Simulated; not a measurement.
# Rh4Ge4, HSE06: a self-consistent calculation at fixed positions

Program: an electronic-structure code (development build), plane waves with its own PAW datasets. The cell is a crystal's, with a point defect. It was generated, and needn't be a real material.

## Input

Lengths are in Å, energies in eV and positions fractional. Keys for the starting density, mixing and convergence are left out.

```yaml
crystal:
  lattice:
    - [6.537516, -0.013121, 0.008052]
    - [-0.011541, 5.800633, -0.268019]
    - [0.004038, -0.152818, 3.206446]
  atoms:
    - { symbol: Rh, position: [0.189051, 0.011508, 0.260775] }
    - { symbol: Ge, position: [0.804364, 0.992575, 0.744539] }
    - { symbol: Rh, position: [0.701658, 0.493914, 0.717142] }
    - { symbol: Rh, position: [0.292365, 0.506222, 0.225136] }
    - { symbol: Ge, position: [0.574757, 0.198857, 0.256102] }
    - { symbol: Ge, position: [0.436117, 0.805772, 0.742905] }
    - { symbol: Rh, position: [0.065855, 0.322227, 0.754164] }
    - { symbol: Ge, position: [0.94145, 0.697377, 0.253877] }
kpoints:
  mp_grid: { grid: [2, 2, 4], shift: [0, 0, 0] }
magnetization:
  spin_polarized: false
scf:
  occupations: { method: fermi_dirac }
hamiltonian:
  pseudopotentials: { kind: paw }
  xc: hse06
basis:
  ecutwfc: 420
```

## Result

The hybrid ran on the mesh above. Its free energy and density were then corrected to a 3×3×6 mesh, by adding the change that a PBE run showed between the two meshes.

- Free energy: -42802.1773 eV per cell, -5350.2722 eV per atom (its zero depends on the PAW datasets)
- Valence electrons: 124
- k-points at the start of the run: 12
- Spin: not polarised

Electrons near each atom are the smooth valence density's integral over a sphere (radii in Å: Rh 1.40, Ge 1.40). The spheres may overlap, only waves up to 11 Å⁻¹ are summed, and the values aren't ionic charges.

| Atom | Electrons |
|---|---|
| Rh 1 | 16.49 |
| Ge 2 | 13.28 |
| Rh 3 | 16.57 |
| Rh 4 | 16.59 |
| Ge 5 | 13.26 |
| Ge 6 | 13.15 |
| Rh 7 | 16.64 |
| Ge 8 | 13.32 |

Long-wave Fourier components of the smooth valence density, as its integral over the cell times exp(-iG·r), in electrons:

| h k l | d, Å | Re | Im |
|---|---|---|---|
| 1 0 0 | 6.537 | 4.23 | -3.22 |
| 0 1 0 | 5.781 | -4.93 | -2.27 |
| 1 -1 0 | 4.339 | 0.80 | 0.90 |
| 1 1 0 | 4.323 | 0.73 | -1.91 |
| 2 0 0 | 3.269 | -7.29 | -4.92 |
| 0 0 1 | 3.196 | -2.49 | -0.05 |
| 0 1 -1 | 2.915 | -0.90 | 1.79 |
| 0 2 0 | 2.891 | 11.9 | 2.20 |
| 1 0 1 | 2.874 | -21.8 | -4.04 |
| 1 0 -1 | 2.869 | 23.0 | -2.81 |
| 2 -1 0 | 2.850 | 28.6 | -0.67 |
| 2 1 0 | 2.841 | -26.0 | 1.99 |
| 0 1 1 | 2.692 | -0.81 | -1.98 |
| 1 -1 1 | 2.666 | -30.1 | 3.20 |

This state isn't known to be the ground state.
